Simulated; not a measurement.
# Bi3GeCl6, r2SCAN: a self-consistent calculation at fixed positions

Program: an electronic-structure code (development build), plane waves with its own PAW datasets. The cell is a known structure type with other elements put in, then strained and with its atoms displaced. It was generated, and needn't be a real material.

## Input

Lengths are in Å, energies in eV and positions fractional. Keys for the starting density, mixing and convergence are left out.

```yaml
crystal:
  lattice:
    - [0.003525, 5.245742, 5.240925]
    - [5.245481, 0.004816, 5.239634]
    - [5.248568, 5.247539, 0.001728]
  atoms:
    - { symbol: Bi, position: [0.965136, 0.95961, 0.060126] }
    - { symbol: Ge, position: [0.518355, 0.443632, 0.508983] }
    - { symbol: Bi, position: [0.767901, 0.706412, 0.726742] }
    - { symbol: Bi, position: [0.289672, 0.20581, 0.237853] }
    - { symbol: Cl, position: [0.753426, 0.759683, 0.268361] }
    - { symbol: Cl, position: [0.24495, 0.255168, 0.736976] }
    - { symbol: Cl, position: [0.201494, 0.783983, 0.799655] }
    - { symbol: Cl, position: [0.724144, 0.255063, 0.24409] }
    - { symbol: Cl, position: [0.697287, 0.295984, 0.758806] }
    - { symbol: Cl, position: [0.204556, 0.737656, 0.300389] }
kpoints:
  mp_grid: { grid: [3, 3, 3], shift: [0.0, 0.0, 0.0] }
magnetization:
  spin_polarized: false
scf:
  occupations: { method: tetrahedron }
  lower_state_search: "off"
hamiltonian:
  pseudopotentials: { kind: paw }
  xc: r2scan
basis:
  ecutwfc: 500
```

## Result

- Free energy: -48037.2884 eV per cell, -4803.7288 eV per atom (its zero depends on the PAW datasets)
- Valence electrons: 101
- k-points at the start of the run: 14
- Spin: not polarised

Electrons near each atom are the smooth valence density's integral over a sphere (radii in Å: Bi 1.40, Ge 1.40, Cl 1.28). The spheres may overlap, only waves up to 11 Å⁻¹ are summed, and the values aren't ionic charges.

| Atom | Electrons |
|---|---|
| Bi 1 | 13.09 |
| Ge 2 | 12.64 |
| Bi 3 | 12.59 |
| Bi 4 | 12.59 |
| Cl 5 | 6.44 |
| Cl 6 | 6.19 |
| Cl 7 | 6.31 |
| Cl 8 | 6.28 |
| Cl 9 | 6.22 |
| Cl 10 | 6.22 |

Long-wave Fourier components of the smooth valence density, as its integral over the cell times exp(-iG·r), in electrons:

| h k l | d, Å | Re | Im |
|---|---|---|---|
| 1 1 1 | 6.058 | 6.80 | -0.76 |
| 0 0 1 | 6.055 | -2.39 | -3.87 |
| 1 0 0 | 6.053 | -1.03 | 4.37 |
| 0 1 0 | 6.051 | -0.55 | -1.13 |
| 0 1 1 | 5.245 | 12.5 | -7.86 |
| 1 0 1 | 5.244 | 11.2 | -2.64 |
| 1 1 0 | 5.239 | 9.28 | 9.76 |
| 1 1 2 | 3.711 | 29.1 | 6.78 |
| 2 1 1 | 3.708 | 29.7 | 3.54 |
| 1 2 1 | 3.707 | 26.1 | 18.7 |
| 1 0 -1 | 3.707 | 27.5 | 0.04 |
| 1 -1 0 | 3.706 | 28.4 | -19.5 |
| 0 1 -1 | 3.705 | 27.6 | 12.6 |
| 1 2 2 | 3.164 | -3.12 | -5.46 |

This state isn't known to be the ground state.
